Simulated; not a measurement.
# Cl8K2PdHg2, r2SCAN: a self-consistent calculation at fixed positions

Program: an electronic-structure code (development build), plane waves with its own PAW datasets. The cell is a known structure type with other elements put in, then strained and with its atoms displaced. It was generated, and needn't be a real material.

## Input

Lengths are in Å, energies in eV and positions fractional. Keys for the starting density, mixing and convergence are left out.

```yaml
crystal:
  lattice:
    - [5.769793, 3.416397, 0.003054]
    - [5.771573, -3.419401, -0.003495]
    - [3.278835, -0.009812, -9.357257]
  atoms:
    - { symbol: Cl, position: [0.960368, 0.901247, 0.680452] }
    - { symbol: Cl, position: [0.082908, 0.097089, 0.308853] }
    - { symbol: K, position: [0.37975, 0.399886, 0.828377] }
    - { symbol: K, position: [0.592753, 0.604703, 0.182233] }
    - { symbol: Pd, position: [0.074578, 0.97923, 0.997319] }
    - { symbol: Cl, position: [0.347355, 0.337683, 0.495014] }
    - { symbol: Cl, position: [0.688645, 0.620888, 0.513821] }
    - { symbol: Hg, position: [0.130282, 0.142565, 0.601586] }
    - { symbol: Hg, position: [0.863286, 0.870198, 0.41558] }
    - { symbol: Cl, position: [0.905078, 0.391135, 0.864325] }
    - { symbol: Cl, position: [0.639165, 0.155831, 0.1329] }
    - { symbol: Cl, position: [0.110193, 0.64424, 0.104058] }
    - { symbol: Cl, position: [0.382076, 0.84868, 0.855759] }
kpoints:
  mp_grid: { grid: [3, 3, 2], shift: [0.0, 0.5, 0.0] }
magnetization:
  spin_polarized: false
scf:
  occupations: { method: fermi_dirac }
  lower_state_search: "off"
hamiltonian:
  pseudopotentials: { kind: paw }
  xc: r2scan
basis:
  ecutwfc: 500
```

## Result

- Free energy: -46409.0874 eV per cell, -3569.9298 eV per atom (its zero depends on the PAW datasets)
- Energy extrapolated to zero smearing: -46409.0873 eV per cell
- Valence electrons: 132
- k-points at the start of the run: 10
- Spin: not polarised

Electrons near each atom are the smooth valence density's integral over a sphere (radii in Å: Cl 1.28, K 1.40, Pd 1.40, Hg 1.40). The spheres may overlap, only waves up to 11 Å⁻¹ are summed, and the values aren't ionic charges.

| Atom | Electrons |
|---|---|
| Cl 1 | 6.28 |
| Cl 2 | 6.17 |
| K 3 | 7.80 |
| K 4 | 7.79 |
| Pd 5 | 17.58 |
| Cl 6 | 6.27 |
| Cl 7 | 6.22 |
| Hg 8 | 18.65 |
| Hg 9 | 18.46 |
| Cl 10 | 6.19 |
| Cl 11 | 6.17 |
| Cl 12 | 6.36 |
| Cl 13 | 6.42 |

Long-wave Fourier components of the smooth valence density, as its integral over the cell times exp(-iG·r), in electrons:

| h k l | d, Å | Re | Im |
|---|---|---|---|
| 0 0 1 | 9.357 | -7.12 | 3.15 |
| 1 0 0 | 5.790 | 32.1 | -8.36 |
| 0 1 0 | 5.790 | 27.2 | 1.13 |
| 1 1 1 | 5.576 | 36.7 | -6.76 |
| 1 1 0 | 5.446 | 16.6 | -5.59 |
| 0 1 1 | 5.368 | 7.08 | 2.67 |
| 1 0 1 | 5.359 | 11.8 | -6.03 |
| 0 0 2 | 4.679 | 21.2 | -1.37 |
| 1 0 -1 | 4.580 | -24.6 | -11.5 |
| 0 1 -1 | 4.574 | -18.7 | 3.80 |
| 1 1 2 | 4.326 | -11.1 | -0.24 |
| 1 1 -1 | 4.148 | 7.15 | -2.05 |
| 0 1 2 | 4.003 | 3.71 | 2.81 |
| 1 0 2 | 3.995 | 7.63 | -4.29 |

This state isn't known to be the ground state.
